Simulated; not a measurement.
# Br2B2N2H10, r2SCAN: a self-consistent calculation at fixed positions

Program: an electronic-structure code (development build), plane waves with its own PAW datasets. The cell is a known structure type with other elements put in, at an estimated volume. It was generated, and needn't be a real material.

## Input

Lengths are in Å, energies in eV and positions fractional. Keys for the starting density, mixing and convergence are left out.

```yaml
crystal:
  lattice:
    - [3.460783, 3.058141, 0.0]
    - [3.460783, -3.058141, 0.0]
    - [0.0, 0.0, -8.561867]
  atoms:
    - { symbol: Br, position: [0.65433, 0.34567, 0.15496] }
    - { symbol: Br, position: [0.34567, 0.65433, 0.65496] }
    - { symbol: B, position: [0.8555, 0.1445, 0.9748] }
    - { symbol: B, position: [0.1445, 0.8555, 0.4748] }
    - { symbol: "N", position: [0.1028, 0.8972, 0.0465] }
    - { symbol: "N", position: [0.8972, 0.1028, 0.5465] }
    - { symbol: H, position: [0.97, 0.316, 0.908] }
    - { symbol: H, position: [0.03, 0.684, 0.408] }
    - { symbol: H, position: [0.684, 0.03, 0.908] }
    - { symbol: H, position: [0.316, 0.97, 0.408] }
    - { symbol: H, position: [0.212899, 0.787101, 0.951919] }
    - { symbol: H, position: [0.787101, 0.212899, 0.451919] }
    - { symbol: H, position: [0.011496, 0.7436, 0.116048] }
    - { symbol: H, position: [0.988504, 0.2564, 0.616048] }
    - { symbol: H, position: [0.2564, 0.988504, 0.116048] }
    - { symbol: H, position: [0.7436, 0.011496, 0.616048] }
kpoints:
  mp_grid: { grid: [4, 4, 2], shift: [0.5, 0.5, 0.0] }
magnetization:
  spin_polarized: false
scf:
  occupations: { method: methfessel_paxton, width: 0.1448 }
  lower_state_search: "off"
hamiltonian:
  pseudopotentials: { kind: paw }
  xc: r2scan
basis:
  ecutwfc: 500
```

## Result

- Free energy: -6834.5661 eV per cell, -427.1604 eV per atom (its zero depends on the PAW datasets)
- Energy extrapolated to zero smearing: -6834.5661 eV per cell
- Valence electrons: 40
- k-points at the start of the run: 12
- Spin: not polarised

Electrons near each atom are the smooth valence density's integral over a sphere (radii in Å: Br 1.40, B 1.15, N 1.02, H 0.66). The spheres may overlap, only waves up to 11 Å⁻¹ are summed, and the values aren't ionic charges.

| Atom | Electrons |
|---|---|
| Br 1 | 6.25 |
| Br 2 | 6.25 |
| B 3 | 3.63 |
| B 4 | 3.63 |
| N 5 | 5.49 |
| N 6 | 5.49 |
| H 7 | 0.84 |
| H 8 | 0.84 |
| H 9 | 0.84 |
| H 10 | 0.84 |
| H 11 | 0.88 |
| H 12 | 0.88 |
| H 13 | 0.88 |
| H 14 | 0.88 |
| H 15 | 0.88 |
| H 16 | 0.88 |

Long-wave Fourier components of the smooth valence density, as its integral over the cell times exp(-iG·r), in electrons:

| h k l | d, Å | Re | Im |
|---|---|---|---|
| 0 1 0 | 4.583 | 6.63 | 0.00 |
| 1 0 0 | 4.583 | 6.63 | 0.00 |
| 0 0 2 | 4.281 | 10.2 | -10.6 |
| 0 1 1 | 4.041 | -2.36 | -1.57 |
| 0 1 -1 | 4.041 | 2.36 | -1.57 |
| 1 0 1 | 4.041 | 2.36 | 1.57 |
| 1 0 -1 | 4.041 | -2.36 | 1.57 |
| 1 1 0 | 3.461 | 18.5 | 0.00 |
| 0 1 2 | 3.128 | 8.30 | 0.71 |
| 0 1 -2 | 3.128 | 8.30 | -0.71 |
| 1 0 2 | 3.128 | 8.30 | 0.71 |
| 1 0 -2 | 3.128 | 8.30 | -0.71 |
| 1 -1 0 | 3.058 | -3.90 | 0.00 |
| 1 -1 1 | 2.880 | -8.89 | -6.47 |

This state isn't known to be the ground state.
